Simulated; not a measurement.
# Ta2O6Li2, PBE: a self-consistent calculation at fixed positions

Program: an electronic-structure code (development build), plane waves with its own PAW datasets. The cell is strained, with displaced atoms. It was generated, and needn't be a real material.

## Input

Lengths are in Å, energies in eV and positions fractional. Keys for the starting density, mixing and convergence are left out.

```yaml
crystal:
  lattice:
    - [5.143209, 0.040703, 0.064256]
    - [-2.536355, 4.413646, -0.023792]
    - [-2.502576, 1.466229, 4.551946]
  atoms:
    - { symbol: Ta, position: [0.996187, 0.999533, 0.993089] }
    - { symbol: Ta, position: [0.464937, 0.502293, 0.475133] }
    - { symbol: O, position: [0.130492, 0.285416, 0.214277] }
    - { symbol: O, position: [0.723579, 0.623234, 0.218463] }
    - { symbol: O, position: [0.382709, 0.86987, 0.209443] }
    - { symbol: O, position: [0.225082, 0.365791, 0.721939] }
    - { symbol: O, position: [0.871889, 0.76776, 0.722058] }
    - { symbol: O, position: [0.64315, 0.151125, 0.694437] }
    - { symbol: Li, position: [0.302593, 0.712554, 0.838744] }
    - { symbol: Li, position: [0.75401, 0.204132, 0.358498] }
kpoints:
  mp_grid: { grid: [4, 4, 4], shift: [0.0, 0.0, 0.0] }
magnetization:
  spin_polarized: false
scf:
  occupations: { method: gaussian, width: 0.0756 }
  lower_state_search: "off"
hamiltonian:
  pseudopotentials: { kind: paw }
  xc: pbe
basis:
  ecutwfc: 420
```

## Result

- Free energy: -23689.9223 eV per cell, -2368.9922 eV per atom (its zero depends on the PAW datasets)
- Energy extrapolated to zero smearing: -23689.9223 eV per cell
- Valence electrons: 68
- k-points at the start of the run: 36
- Spin: not polarised

Electrons near each atom are the smooth valence density's integral over a sphere (radii in Å: Ta 1.40, O 0.95, Li 1.40). The spheres may overlap, only waves up to 11 Å⁻¹ are summed, and the values aren't ionic charges.

| Atom | Electrons |
|---|---|
| Ta 1 | 11.82 |
| Ta 2 | 12.20 |
| O 3 | 5.85 |
| O 4 | 5.81 |
| O 5 | 5.85 |
| O 6 | 5.87 |
| O 7 | 5.76 |
| O 8 | 5.79 |
| Li 9 | 3.26 |
| Li 10 | 3.50 |

Long-wave Fourier components of the smooth valence density, as its integral over the cell times exp(-iG·r), in electrons:

| h k l | d, Å | Re | Im |
|---|---|---|---|
| 0 0 1 | 4.580 | -0.27 | -0.87 |
| 1 0 0 | 4.288 | -0.45 | -0.94 |
| 0 1 0 | 4.215 | -1.09 | -0.38 |
| 1 -1 -1 | 4.182 | 0.47 | -0.80 |
| 1 -1 0 | 3.750 | 15.9 | 5.93 |
| 0 1 1 | 3.731 | 16.0 | 6.01 |
| 1 0 -1 | 3.712 | 16.4 | -5.57 |
| 1 0 1 | 2.757 | 9.90 | 0.47 |
| 0 1 -1 | 2.711 | 8.87 | 1.89 |
| 1 -1 -2 | 2.686 | 8.72 | -0.31 |
| 1 1 0 | 2.580 | 3.13 | 1.35 |
| 2 -1 -1 | 2.571 | 2.65 | 3.30 |
| 1 -2 -1 | 2.545 | 2.76 | 0.95 |
| 1 -1 1 | 2.354 | 1.43 | -0.71 |

This state isn't known to be the ground state.
